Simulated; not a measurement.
# Cr2N4Br4, PBE: a self-consistent calculation at fixed positions

Program: an electronic-structure code (development build), plane waves with its own PAW datasets. The cell is a known structure type with other elements put in, at an estimated volume. It was generated, and needn't be a real material.

## Input

Lengths are in Å, energies in eV and positions fractional. Keys for the starting density, mixing and convergence are left out.

```yaml
crystal:
  lattice:
    - [4.100662, 4.100662, 0.0]
    - [4.100662, -4.100662, 0.0]
    - [0.0, 0.0, -7.92315]
  atoms:
    - { symbol: Cr, position: [0.0, 0.0, 0.0], spin: 3.0 }
    - { symbol: Cr, position: [0.0, 0.0, 0.5], spin: -3.0 }
    - { symbol: "N", position: [0.25, 0.75, 0.0], spin: 0.0 }
    - { symbol: "N", position: [0.25, 0.75, 0.5], spin: 0.0 }
    - { symbol: "N", position: [0.75, 0.25, 0.0], spin: 0.0 }
    - { symbol: "N", position: [0.75, 0.25, 0.5], spin: 0.0 }
    - { symbol: Br, position: [0.233, 0.233, 0.25], spin: 0.0 }
    - { symbol: Br, position: [0.233, 0.233, 0.75], spin: 0.0 }
    - { symbol: Br, position: [0.767, 0.767, 0.25], spin: 0.0 }
    - { symbol: Br, position: [0.767, 0.767, 0.75], spin: 0.0 }
kpoints:
  mp_grid: { grid: [3, 3, 3], shift: [0.5, 0.5, 0.5] }
magnetization:
  spin_polarized: true
  magnetic_field: 3.09
scf:
  occupations: { method: fermi_dirac }
hamiltonian:
  pseudopotentials: { kind: paw }
  xc: pbe
basis:
  ecutwfc: 420
```

## Result

- Free energy: -19412.0981 eV per cell, -1941.2098 eV per atom (its zero depends on the PAW datasets)
- Energy extrapolated to zero smearing: -19412.0907 eV per cell
- Valence electrons: 76
- k-points at the start of the run: 8
- Spin: collinear
- Total spin moment of the cell: about 0.0 μB

Electrons near each atom are the smooth valence density's integral over a sphere (radii in Å: Cr 1.40, N 1.02, Br 1.40). The spheres may overlap, only waves up to 11 Å⁻¹ are summed, and the values aren't ionic charges. The spin moments are the program's own, from other spheres that don't overlap.

| Atom | Electrons | Spin moment, μB |
|---|---|---|
| Cr 1 | 13.05 | 2.40 |
| Cr 2 | 13.05 | -2.40 |
| N 3 | 4.21 | -1.70 |
| N 4 | 4.21 | 1.70 |
| N 5 | 4.21 | -1.70 |
| N 6 | 4.21 | 1.70 |
| Br 7 | 5.94 | 0.00 |
| Br 8 | 5.94 | 0.00 |
| Br 9 | 5.94 | 0.00 |
| Br 10 | 5.94 | 0.00 |

Long-wave Fourier components of the smooth valence density, as its integral over the cell times exp(-iG·r), in electrons:

| h k l | d, Å | Re | Im |
|---|---|---|---|
| 0 1 0 | 5.799 | 26.7 | 0.00 |
| 1 0 0 | 5.799 | 26.7 | 0.00 |
| 1 1 0 | 4.101 | 20.5 | 0.00 |
| 1 -1 0 | 4.101 | 23.0 | 0.00 |
| 0 0 2 | 3.962 | 20.0 | 0.00 |
| 0 1 2 | 3.271 | 18.0 | 0.00 |
| 0 1 -2 | 3.271 | 18.0 | 0.00 |
| 1 0 2 | 3.271 | 18.0 | 0.00 |
| 1 0 -2 | 3.271 | 18.0 | 0.00 |
| 0 2 0 | 2.900 | -4.45 | 0.00 |
| 2 0 0 | 2.900 | -4.45 | 0.00 |
| 1 1 2 | 2.849 | 40.3 | 0.00 |
| 1 1 -2 | 2.849 | 40.3 | 0.00 |
| 1 -1 2 | 2.849 | -4.43 | 0.00 |

This state isn't known to be the ground state.
